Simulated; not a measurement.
# B3C2Y2AuRhS2, r2SCAN: a self-consistent calculation at fixed positions

Program: an electronic-structure code (development build), plane waves with its own PAW datasets. The cell is a stack of two films. It was generated, and needn't be a real material.

## Input

Lengths are in Å, energies in eV and positions fractional. Keys for the starting density, mixing and convergence are left out.

```yaml
crystal:
  lattice:
    - [7.453937, 0.08391, -0.085203]
    - [0.041098, 3.516822, -0.016351]
    - [-0.08237, -0.032273, 7.024527]
  atoms:
    - { symbol: B, position: [0.656114, 0.806485, 0.223969] }
    - { symbol: C, position: [0.456504, 0.880192, 0.270493] }
    - { symbol: C, position: [0.847081, 0.823773, 0.186213] }
    - { symbol: B, position: [0.251963, 0.924834, 0.315017] }
    - { symbol: B, position: [0.061581, 0.89947, 0.127621] }
    - { symbol: "Y", position: [0.954749, 0.397655, 0.39133] }
    - { symbol: "Y", position: [0.331148, 0.306709, 0.052054] }
    - { symbol: Au, position: [0.004818, 0.65345, 0.733043] }
    - { symbol: Rh, position: [0.532195, 0.131127, 0.774629] }
    - { symbol: S, position: [0.317099, 0.634164, 0.635661] }
    - { symbol: S, position: [0.699684, 0.591184, 0.817613] }
kpoints:
  mp_grid: { grid: [3, 5, 3], shift: [0.5, 0.0, 0.5] }
magnetization:
  spin_polarized: false
scf:
  occupations: { method: fermi_dirac }
  lower_state_search: "off"
hamiltonian:
  pseudopotentials: { kind: paw }
  xc: r2scan
basis:
  ecutwfc: 500
```

## Result

- Free energy: -30081.8829 eV per cell, -2734.7166 eV per atom (its zero depends on the PAW datasets)
- Energy extrapolated to zero smearing: -30081.8157 eV per cell
- Valence electrons: 87
- k-points at the start of the run: 23
- Spin: not polarised

Electrons near each atom are the smooth valence density's integral over a sphere (radii in Å: B 1.15, C 1.06, Y 1.40, Au 1.40, Rh 1.40, S 1.32). The spheres may overlap, only waves up to 11 Å⁻¹ are summed, and the values aren't ionic charges.

| Atom | Electrons |
|---|---|
| B 1 | 3.32 |
| C 2 | 4.01 |
| C 3 | 4.08 |
| B 4 | 2.96 |
| B 5 | 2.80 |
| Y 6 | 9.07 |
| Y 7 | 9.09 |
| Au 8 | 17.97 |
| Rh 9 | 16.67 |
| S 10 | 5.30 |
| S 11 | 5.75 |

Long-wave Fourier components of the smooth valence density, as its integral over the cell times exp(-iG·r), in electrons:

| h k l | d, Å | Re | Im |
|---|---|---|---|
| 1 0 0 | 7.451 | 2.25 | -2.21 |
| 0 0 1 | 7.023 | 3.09 | 18.3 |
| 1 0 -1 | 5.170 | -7.24 | 1.60 |
| 1 0 1 | 5.053 | -13.7 | -4.81 |
| 2 0 0 | 3.725 | 22.5 | 5.24 |
| 0 1 0 | 3.516 | -4.61 | 4.25 |
| 0 0 2 | 3.511 | -28.1 | -0.05 |
| 2 0 -1 | 3.323 | -16.0 | -17.8 |
| 2 0 1 | 3.260 | 4.67 | 16.2 |
| 1 1 0 | 3.208 | -19.7 | 16.8 |
| 1 0 -2 | 3.205 | 7.49 | -6.20 |
| 0 1 -1 | 3.155 | 6.73 | 0.60 |
| 1 -1 0 | 3.152 | -13.8 | -15.1 |
| 1 0 2 | 3.149 | -7.22 | -9.03 |

This state isn't known to be the ground state.
